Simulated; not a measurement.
# Os4As8, PBEsol: a self-consistent calculation at fixed positions

Program: an electronic-structure code (development build), plane waves with its own PAW datasets. The cell is a slab in vacuum. It was generated, and needn't be a real material.

## Input

Lengths are in Å, energies in eV and positions fractional. Keys for the starting density, mixing and convergence are left out.

```yaml
crystal:
  lattice:
    - [6.900947, 0.0, 0.0]
    - [0.02845, 5.307558, 0.0]
    - [0.0, 0.0, 21.61089153]
  atoms:
    - { symbol: Os, position: [0.840116, 0.002607, 0.47448142] }
    - { symbol: Os, position: [0.622922, 0.000716, 0.60667981] }
    - { symbol: Os, position: [0.327019, 0.498446, 0.48534728] }
    - { symbol: Os, position: [0.140637, 0.515883, 0.60652398] }
    - { symbol: As, position: [0.325457, 0.157636, 0.3970043] }
    - { symbol: As, position: [0.127914, 0.163977, 0.51926704] }
    - { symbol: As, position: [0.552716, 0.823926, 0.42709637] }
    - { symbol: As, position: [0.363132, 0.822585, 0.55134474] }
    - { symbol: As, position: [0.068137, 0.683208, 0.42583885] }
    - { symbol: As, position: [0.856548, 0.684221, 0.55823594] }
    - { symbol: As, position: [0.855172, 0.324014, 0.39332019] }
    - { symbol: As, position: [0.641164, 0.346363, 0.5246224] }
kpoints:
  mp_grid: { grid: [3, 4, 1], shift: [0.0, 0.0, 0.0] }
magnetization:
  spin_polarized: false
scf:
  occupations: { method: fermi_dirac }
  lower_state_search: "off"
hamiltonian:
  pseudopotentials: { kind: paw }
  xc: pbesol
efield:
  axis: 3
  dipole_correction: true
  amplitude: 0.044
basis:
  ecutwfc: 420
```

## Result

- Free energy: -83497.5729 eV per cell, -6958.1311 eV per atom (its zero depends on the PAW datasets)
- Energy extrapolated to zero smearing: -83497.3888 eV per cell
- Valence electrons: 184
- k-points at the start of the run: 7
- Spin: not polarised

Electrons near each atom are the smooth valence density's integral over a sphere (radii in Å: Os 1.40, As 1.40). The spheres may overlap, only waves up to 11 Å⁻¹ are summed, and the values aren't ionic charges.

| Atom | Electrons |
|---|---|
| Os 1 | 15.12 |
| Os 2 | 14.67 |
| Os 3 | 15.26 |
| Os 4 | 14.65 |
| As 5 | 13.85 |
| As 6 | 14.38 |
| As 7 | 14.09 |
| As 8 | 14.58 |
| As 9 | 14.14 |
| As 10 | 14.33 |
| As 11 | 13.88 |
| As 12 | 14.25 |

Long-wave Fourier components of the smooth valence density, as the integral over the cell of the density times exp(-iG·r), in electrons:

| h k l | d, Å | Re | Im |
|---|---|---|---|
| 0 0 1 | 21.611 | -164 | -1.72 |
| 0 0 2 | 10.805 | 111 | 2.75 |
| 0 0 3 | 7.204 | -48.0 | -2.18 |
| 1 0 0 | 6.901 | 1.91 | -3.16 |
| 1 0 1 | 6.574 | -2.27 | 0.33 |
| 1 0 -1 | 6.574 | -0.70 | 5.60 |
| 1 0 2 | 5.816 | 1.89 | 1.65 |
| 1 0 -2 | 5.816 | -1.05 | -6.59 |
| 0 0 4 | 5.403 | -3.37 | -0.80 |
| 0 1 0 | 5.308 | 1.71 | 3.73 |
| 0 1 1 | 5.154 | -10.4 | -6.49 |
| 0 1 -1 | 5.154 | 7.60 | -2.42 |
| 1 0 3 | 4.983 | -1.09 | -2.10 |
| 1 0 -3 | 4.983 | 2.64 | 5.92 |

This state isn't known to be the ground state.
